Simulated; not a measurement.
# CaCd2, r2SCANh: a self-consistent calculation at fixed positions

Program: an electronic-structure code (development build), plane waves with its own PAW datasets. The cell is a known structure type with other elements put in, at an estimated volume. It was generated, and needn't be a real material.

## Input

Lengths are in Å, energies in eV and positions fractional. Keys for the starting density, mixing and convergence are left out.

```yaml
crystal:
  lattice:
    - [1.930804, 3.344247, 0.0]
    - [-1.930804, 3.344247, 0.0]
    - [0.0, 0.0, 5.999282]
  atoms:
    - { symbol: Ca, position: [0.0, 0.0, 0.0] }
    - { symbol: Cd, position: [0.33333, 0.33334, 0.25] }
    - { symbol: Cd, position: [0.66667, 0.66666, 0.75] }
kpoints:
  mp_grid: { grid: [3, 3, 2], shift: [0, 0, 0] }
magnetization:
  spin_polarized: false
scf:
  occupations: { method: fermi_dirac }
hamiltonian:
  pseudopotentials: { kind: paw }
  xc: r2scanh
basis:
  ecutwfc: 500
```

## Result

The hybrid ran on the mesh above. Its free energy and density were then corrected to a 5×5×3 mesh, by adding the change that an r2SCAN run showed between the two meshes.

- Free energy: -18355.3538 eV per cell, -6118.4513 eV per atom (its zero depends on the PAW datasets)
- Valence electrons: 50
- k-points at the start of the run: 6
- Spin: not polarised

Electrons near each atom are the smooth valence density's integral over a sphere (radii in Å: Ca 1.40, Cd 1.40). The spheres may overlap, only waves up to 11 Å⁻¹ are summed, and the values aren't ionic charges.

| Atom | Electrons |
|---|---|
| Ca 1 | 8.82 |
| Cd 2 | 18.85 |
| Cd 3 | 18.85 |

Long-wave Fourier components of the smooth valence density, as its integral over the cell times exp(-iG·r), in electrons:

| h k l | d, Å | Re | Im |
|---|---|---|---|
| 0 0 1 | 5.999 | 8.37 | 0.00 |
| 0 1 0 | 3.344 | -8.36 | 0.00 |
| 1 1 0 | 3.344 | -8.36 | 0.00 |
| 1 0 0 | 3.344 | -8.36 | 0.00 |
| 0 0 2 | 3.000 | -21.3 | 0.00 |
| 0 1 1 | 2.921 | -17.4 | 0.00 |
| 0 1 -1 | 2.921 | 28.2 | 0.00 |
| 1 1 1 | 2.921 | 28.2 | 0.00 |
| 1 1 -1 | 2.921 | -17.4 | 0.00 |
| 1 0 1 | 2.921 | -17.4 | 0.00 |
| 1 0 -1 | 2.921 | 28.2 | 0.00 |
| 0 1 2 | 2.233 | 14.6 | 0.00 |
| 0 1 -2 | 2.233 | 14.8 | 0.00 |
| 1 1 2 | 2.233 | 14.8 | 0.00 |

This state isn't known to be the ground state.
